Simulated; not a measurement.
# CoHf, a composed functional: a self-consistent calculation at fixed positions

Program: an electronic-structure code (development build), plane waves with its own PAW datasets. The system is an isolated atom, molecule or cluster in a periodic box.

## Input

Lengths are in Å, energies in eV and positions fractional. Keys for the starting density, mixing and convergence are left out.

```yaml
crystal:
  lattice:
    - [10.695771, 0.0, 0.0]
    - [0.0, 10.147455, 0.0]
    - [0.0, 0.0, 11.424216]
  atoms:
    - { symbol: Co, position: [0.620683609, 0.625599135, 0.350258262], spin: 3.0 }
    - { symbol: Hf, position: [0.379316391, 0.374400865, 0.649741738], spin: -2.0 }
kpoints:
  mp_grid: { grid: [1, 1, 1], shift: [0.0, 0.0, 0.0] }
magnetization:
  spin_polarized: true
scf:
  occupations: { method: fermi_dirac, width: 0.0192 }
hamiltonian:
  pseudopotentials: { kind: paw }
  xc: { exchange: r2scan, correlation: pbesol }
basis:
  ecutwfc: 500
```

## Result

- Free energy: -20869.5229 eV per cell, -10434.7615 eV per atom (its zero depends on the PAW datasets)
- Energy extrapolated to zero smearing: -20869.5229 eV per cell
- Valence electrons: 43
- k-points at the start of the run: 1
- Spin: collinear
- Total spin moment of the cell: about 1.0 μB

Electrons near each atom are the smooth valence density's integral over a sphere (radii in Å: Co 1.39, Hf 1.40). The spheres may overlap, only waves up to 11 Å⁻¹ are summed, and the values aren't ionic charges. The spin moments are the program's own, from other spheres that don't overlap.

| Atom | Electrons | Spin moment, μB |
|---|---|---|
| Co 1 | 15.71 | 2.89 |
| Hf 2 | 23.67 | -1.86 |

Long-wave Fourier components of the smooth valence density, as its integral over the cell times exp(-iG·r), in electrons:

| h k l | d, Å | Re | Im |
|---|---|---|---|
| 0 0 1 | 11.424 | -24.5 | 6.80 |
| 1 0 0 | 10.696 | -30.1 | -5.75 |
| 0 1 0 | 10.148 | -29.0 | -5.89 |
| 1 0 1 | 7.808 | 39.4 | -1.45 |
| 1 0 -1 | 7.808 | -5.11 | 7.84 |
| 0 1 1 | 7.587 | 39.5 | -1.20 |
| 0 1 -1 | 7.587 | -6.31 | 7.76 |
| 1 1 0 | 7.362 | 0.96 | 7.81 |
| 1 -1 0 | 7.362 | 39.8 | -0.24 |
| 1 1 1 | 6.188 | -31.7 | -4.29 |
| 1 1 -1 | 6.188 | 30.8 | -4.50 |
| 1 -1 1 | 6.188 | -21.8 | 6.19 |
| 1 -1 -1 | 6.188 | -23.7 | -5.93 |
| 0 0 2 | 5.712 | -11.6 | -6.90 |

This state isn't known to be the ground state.
